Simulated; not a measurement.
# Si2As2Ta2, a composed functional: a self-consistent calculation at fixed positions

Program: an electronic-structure code (development build), plane waves with its own PAW datasets. The cell is disordered. It was generated, and needn't be a real material.

## Input

Lengths are in Å, energies in eV and positions fractional. Keys for the starting density, mixing and convergence are left out.

```yaml
crystal:
  lattice:
    - [5.20061, -0.324036, 0.479076]
    - [0.419484, 4.811438, -1.097158]
    - [0.09763, 0.528921, 3.99391]
  atoms:
    - { symbol: Si, position: [0.286591, 0.716082, 0.421771] }
    - { symbol: Si, position: [0.552805, 0.419945, 0.066633] }
    - { symbol: As, position: [0.382645, 0.258745, 0.573316] }
    - { symbol: As, position: [0.221656, 0.061681, 0.073846] }
    - { symbol: Ta, position: [0.741901, 0.905518, 0.949526] }
    - { symbol: Ta, position: [0.887539, 0.383501, 0.514832] }
kpoints:
  mp_grid: { grid: [4, 4, 5], shift: [0.5, 0.0, 0.0] }
magnetization:
  spin_polarized: false
scf:
  occupations: { method: fermi_dirac }
  lower_state_search: "off"
hamiltonian:
  pseudopotentials: { kind: paw }
  xc: { exchange: r2scan, correlation: pbe }
basis:
  ecutwfc: 500
```

## Result

- Free energy: -30885.0851 eV per cell, -5147.5142 eV per atom (its zero depends on the PAW datasets)
- Energy extrapolated to zero smearing: -30885.0143 eV per cell
- Valence electrons: 64
- k-points at the start of the run: 40
- Spin: not polarised

Electrons near each atom are the smooth valence density's integral over a sphere (radii in Å: Si 1.40, As 1.40, Ta 1.40). The spheres may overlap, only waves up to 11 Å⁻¹ are summed, and the values aren't ionic charges.

| Atom | Electrons |
|---|---|
| Si 1 | 3.57 |
| Si 2 | 4.11 |
| As 3 | 14.79 |
| As 4 | 14.65 |
| Ta 5 | 10.98 |
| Ta 6 | 11.16 |

Long-wave Fourier components of the smooth valence density, as its integral over the cell times exp(-iG·r), in electrons:

| h k l | d, Å | Re | Im |
|---|---|---|---|
| 1 0 0 | 5.202 | -3.11 | -6.30 |
| 0 1 0 | 4.932 | 9.05 | -17.2 |
| 0 0 1 | 3.990 | -0.34 | 1.75 |
| 1 1 0 | 3.604 | -11.8 | -3.53 |
| 1 -1 0 | 3.555 | 9.70 | -10.8 |
| 1 0 1 | 3.345 | -2.87 | -2.42 |
| 0 1 -1 | 3.250 | 16.8 | 15.3 |
| 1 0 -1 | 3.014 | 6.50 | 3.56 |
| 0 1 1 | 2.973 | 20.2 | 9.22 |
| 1 -1 1 | 2.859 | 6.50 | 3.91 |
| 1 1 1 | 2.685 | -7.00 | -8.26 |
| 1 1 -1 | 2.664 | 9.26 | -1.23 |
| 2 0 0 | 2.601 | -12.3 | 10.5 |
| 1 -1 -1 | 2.488 | 8.73 | 1.23 |

This state isn't known to be the ground state.
